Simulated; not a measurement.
# PdTe2, r2SCAN: a self-consistent calculation at fixed positions

Program: an electronic-structure code (development build), plane waves with its own PAW datasets. The cell matches entry 1539191 of the Crystallography Open Database, at 1.046 times its volume per atom.

## Input

Lengths are in Å, energies in eV and positions fractional. Keys for the starting density, mixing and convergence are left out.

```yaml
crystal:
  lattice:
    - [2.044158, 3.540585, 0.0]
    - [-2.044158, 3.540585, 0.0]
    - [0.0, 0.0, 5.194638]
  atoms:
    - { symbol: Pd, position: [0.0, 0.0, 0.0] }
    - { symbol: Te, position: [0.3333, 0.3334, 0.25] }
    - { symbol: Te, position: [0.6667, 0.6666, 0.75] }
kpoints:
  mp_grid: { grid: [5, 5, 4], shift: [0.0, 0.0, 0.5] }
magnetization:
  spin_polarized: false
scf:
  occupations: { method: fermi_dirac }
  lower_state_search: "off"
hamiltonian:
  pseudopotentials: { kind: paw }
  xc: r2scan
basis:
  ecutwfc: 500
```

## Result

- Free energy: -20976.4288 eV per cell, -6992.1429 eV per atom (its zero depends on the PAW datasets)
- Energy extrapolated to zero smearing: -20976.4135 eV per cell
- Valence electrons: 50
- k-points at the start of the run: 30
- Spin: not polarised

Electrons near each atom are the smooth valence density's integral over a sphere (radii in Å: Pd 1.40, Te 1.40). The spheres may overlap, only waves up to 11 Å⁻¹ are summed, and the values aren't ionic charges.

| Atom | Electrons |
|---|---|
| Pd 1 | 17.46 |
| Te 2 | 14.08 |
| Te 3 | 14.08 |

Long-wave Fourier components of the smooth valence density, as its integral over the cell times exp(-iG·r), in electrons:

| h k l | d, Å | Re | Im |
|---|---|---|---|
| 0 0 1 | 5.195 | 15.4 | 0.00 |
| 0 1 0 | 3.541 | 2.43 | 0.00 |
| 1 0 0 | 3.541 | 2.44 | 0.00 |
| 1 1 0 | 3.541 | 2.44 | 0.00 |
| 0 1 1 | 2.926 | -4.44 | 0.00 |
| 0 1 -1 | 2.926 | 27.2 | 0.00 |
| 1 0 1 | 2.926 | -4.45 | 0.00 |
| 1 0 -1 | 2.926 | 27.2 | 0.00 |
| 1 1 1 | 2.926 | 27.2 | 0.00 |
| 1 1 -1 | 2.926 | -4.45 | 0.00 |
| 0 0 2 | 2.597 | -6.08 | 0.00 |
| 0 1 2 | 2.094 | 14.2 | 0.00 |
| 0 1 -2 | 2.094 | 14.2 | 0.00 |
| 1 0 2 | 2.094 | 14.2 | 0.00 |

This state isn't known to be the ground state.
